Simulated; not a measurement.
# OH2, PBE: a self-consistent calculation at fixed positions

Program: an electronic-structure code (development build), plane waves with its own PAW datasets. The system is an isolated atom, molecule or cluster in a periodic box.

## Input

Lengths are in Å, energies in eV and positions fractional. Keys for the starting density, mixing and convergence are left out.

```yaml
crystal:
  lattice:
    - [8.236237, 0.0, 0.0]
    - [0.0, 7.483213, 0.0]
    - [0.0, 0.0, 8.481697]
  atoms:
    - { symbol: O, position: [0.443136256, 0.512271634, 0.459771182] }
    - { symbol: H, position: [0.443666083, 0.487728366, 0.569688111] }
    - { symbol: H, position: [0.556863744, 0.500792552, 0.430311889] }
kpoints:
  mp_grid: { grid: [1, 1, 1], shift: [0.0, 0.0, 0.0] }
magnetization:
  spin_polarized: false
scf:
  occupations: { method: fixed }
  lower_state_search: "off"
hamiltonian:
  pseudopotentials: { kind: paw }
  xc: pbe
basis:
  ecutwfc: 420
```

## Result

- Free energy: -599.2147 eV per cell, -199.7382 eV per atom (its zero depends on the PAW datasets)
- Valence electrons: 8
- k-points at the start of the run: 1
- Spin: not polarised

Electrons near each atom are the smooth valence density's integral over a sphere (radii in Å: O 0.95, H 0.66). The spheres may overlap, only waves up to 11 Å⁻¹ are summed, and the values aren't ionic charges.

| Atom | Electrons |
|---|---|
| O 1 | 5.97 |
| H 2 | 1.10 |
| H 3 | 1.04 |

Long-wave Fourier components of the smooth valence density, as its integral over the cell times exp(-iG·r), in electrons:

| h k l | d, Å | Re | Im |
|---|---|---|---|
| 0 0 1 | 8.482 | -7.31 | -1.58 |
| 1 0 0 | 8.236 | -7.12 | -2.20 |
| 0 1 0 | 7.483 | -7.44 | 0.43 |
| 1 0 1 | 5.909 | 6.14 | 3.43 |
| 1 0 -1 | 5.909 | 6.90 | 0.62 |
| 0 1 1 | 5.611 | 6.93 | 1.07 |
| 0 1 -1 | 5.611 | 6.69 | -1.87 |
| 1 1 0 | 5.539 | 6.77 | 1.66 |
| 1 -1 0 | 5.539 | 6.50 | 2.43 |
| 1 1 1 | 4.637 | -5.97 | -2.87 |
| 1 1 -1 | 4.637 | -6.46 | -0.18 |
| 1 -1 1 | 4.637 | -5.50 | -3.52 |
| 1 -1 -1 | 4.637 | -6.42 | -0.98 |
| 0 0 2 | 4.241 | 5.57 | 2.65 |

This state isn't known to be the ground state.
